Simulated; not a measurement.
# BeCu, PBE0: a self-consistent calculation at fixed positions

Program: an electronic-structure code (development build), plane waves with its own PAW datasets. The cell is strained, with displaced atoms. It was generated, and needn't be a real material.

## Input

Lengths are in Å, energies in eV and positions fractional. Keys for the starting density, mixing and convergence are left out.

```yaml
crystal:
  lattice:
    - [2.587777, 0.007841, -0.001287]
    - [0.007841, 2.600026, -0.001546]
    - [-0.001287, -0.001546, 2.597914]
  atoms:
    - { symbol: Be, position: [0.010661, 0.895589, 0.99977], spin: 0.0 }
    - { symbol: Cu, position: [0.514371, 0.501863, 0.513161], spin: 1.0 }
kpoints:
  mp_grid: { grid: [4, 4, 4], shift: [0, 0, 0] }
magnetization:
  spin_polarized: true
scf:
  occupations: { method: fermi_dirac }
hamiltonian:
  pseudopotentials: { kind: paw }
  xc: pbe0
basis:
  ecutwfc: 420
```

## Result

The hybrid ran on the mesh above. Its free energy and density were then corrected to a 7×7×7 mesh, by adding the change that a PBE run showed between the two meshes.

- Free energy: -6716.9920 eV per cell, -3358.4960 eV per atom (its zero depends on the PAW datasets)
- Valence electrons: 21
- k-points at the start of the run: 36
- Spin: collinear, with every site's spin moment under 0.01 μB

Electrons near each atom are the smooth valence density's integral over a sphere (radii in Å: Be 1.31, Cu 1.40). The spheres may overlap, only waves up to 11 Å⁻¹ are summed, and the values aren't ionic charges.

| Atom | Electrons |
|---|---|
| Be 1 | 2.68 |
| Cu 2 | 19.32 |

Long-wave Fourier components of the smooth valence density, as the integral over the cell of the density times exp(-iG·r), in electrons:

| h k l | d, Å | Re | Im |
|---|---|---|---|
| 0 1 0 | 2.600 | -13.3 | 0.46 |
| 0 0 1 | 2.598 | -13.1 | 1.13 |
| 1 0 0 | 2.588 | -13.1 | 1.20 |
| 1 1 0 | 1.840 | 10.5 | -1.08 |
| 0 1 -1 | 1.839 | 10.5 | 0.75 |
| 0 1 1 | 1.837 | 10.5 | -1.00 |
| 1 0 -1 | 1.834 | 10.5 | -0.08 |
| 1 0 1 | 1.833 | 10.4 | -1.81 |
| 1 -1 0 | 1.829 | 10.5 | -0.82 |
| 1 1 -1 | 1.502 | -8.67 | 0.13 |
| 1 1 1 | 1.500 | -8.51 | 1.54 |
| 1 -1 1 | 1.495 | -8.50 | 1.42 |
| 1 -1 -1 | 1.495 | -8.62 | 0.01 |
| 0 2 0 | 1.300 | 7.07 | -0.21 |

This state isn't known to be the ground state.
